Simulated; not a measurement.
# O4In4La6, r2SCAN: a self-consistent calculation at fixed positions

Program: an electronic-structure code (development build), plane waves with its own PAW datasets. The cell is a known structure type with other elements put in, at an estimated volume. It was generated, and needn't be a real material.

## Input

Lengths are in Å, energies in eV and positions fractional. Keys for the starting density, mixing and convergence are left out.

```yaml
crystal:
  lattice:
    - [0.0, 3.998025, 0.0]
    - [9.133302, -1.999012, 0.0]
    - [-3.161431, 1.999012, -9.749038]
  atoms:
    - { symbol: O, position: [0.57516, 0.98286, 0.83254] }
    - { symbol: O, position: [0.42484, 0.01714, 0.16746] }
    - { symbol: In, position: [0.07274, 0.61374, 0.46826] }
    - { symbol: In, position: [0.92726, 0.38626, 0.53174] }
    - { symbol: La, position: [0.46514, 0.62346, 0.69318] }
    - { symbol: La, position: [0.53486, 0.37654, 0.30682] }
    - { symbol: La, position: [0.1689, 0.94798, 0.61018] }
    - { symbol: La, position: [0.8311, 0.05202, 0.38982] }
    - { symbol: La, position: [0.24622, 0.68896, 0.19652] }
    - { symbol: La, position: [0.75378, 0.31104, 0.80348] }
    - { symbol: O, position: [0.85877, 0.65994, 0.9424] }
    - { symbol: O, position: [0.14123, 0.34006, 0.0576] }
    - { symbol: In, position: [0.65929, 0.73369, 0.41511] }
    - { symbol: In, position: [0.34071, 0.26631, 0.58489] }
kpoints:
  mp_grid: { grid: [5, 2, 2], shift: [0.0, 0.0, 0.0] }
magnetization:
  spin_polarized: false
scf:
  occupations: { method: fermi_dirac, width: 0.0623 }
  lower_state_search: "off"
hamiltonian:
  pseudopotentials: { kind: paw }
  xc: r2scan
basis:
  ecutwfc: 500
```

## Result

- Free energy: -62301.6529 eV per cell, -4450.1181 eV per atom (its zero depends on the PAW datasets)
- Energy extrapolated to zero smearing: -62301.6037 eV per cell
- Valence electrons: 142
- k-points at the start of the run: 12
- Spin: not polarised

Electrons near each atom are the smooth valence density's integral over a sphere (radii in Å: O 0.95, In 1.40, La 1.40). The spheres may overlap, only waves up to 11 Å⁻¹ are summed, and the values aren't ionic charges.

| Atom | Electrons |
|---|---|
| O 1 | 5.34 |
| O 2 | 5.34 |
| In 3 | 12.45 |
| In 4 | 12.45 |
| La 5 | 8.25 |
| La 6 | 8.25 |
| La 7 | 8.33 |
| La 8 | 8.33 |
| La 9 | 8.15 |
| La 10 | 8.15 |
| O 11 | 5.37 |
| O 12 | 5.37 |
| In 13 | 12.30 |
| In 14 | 12.30 |

Long-wave Fourier components of the smooth valence density, as its integral over the cell times exp(-iG·r), in electrons:

| h k l | d, Å | Re | Im |
|---|---|---|---|
| 0 0 1 | 9.749 | -43.3 | 0.00 |
| 0 1 0 | 8.688 | -17.7 | 0.00 |
| 0 1 -1 | 7.788 | -2.01 | 0.00 |
| 0 1 1 | 5.675 | 18.4 | 0.00 |
| 0 1 -2 | 4.953 | 0.73 | 0.00 |
| 0 0 2 | 4.875 | 13.3 | 0.00 |
| 0 2 -1 | 4.520 | 9.85 | 0.00 |
| 0 2 0 | 4.344 | -9.00 | 0.00 |
| 0 2 -2 | 3.894 | -16.0 | 0.00 |
| 1 -1 1 | 3.873 | -1.23 | 0.00 |
| 1 0 0 | 3.873 | -1.23 | 0.00 |
| 0 1 2 | 3.782 | -23.9 | 0.00 |
| 1 0 1 | 3.771 | -8.80 | 0.00 |
| 1 -1 0 | 3.771 | -8.80 | 0.00 |

This state isn't known to be the ground state.
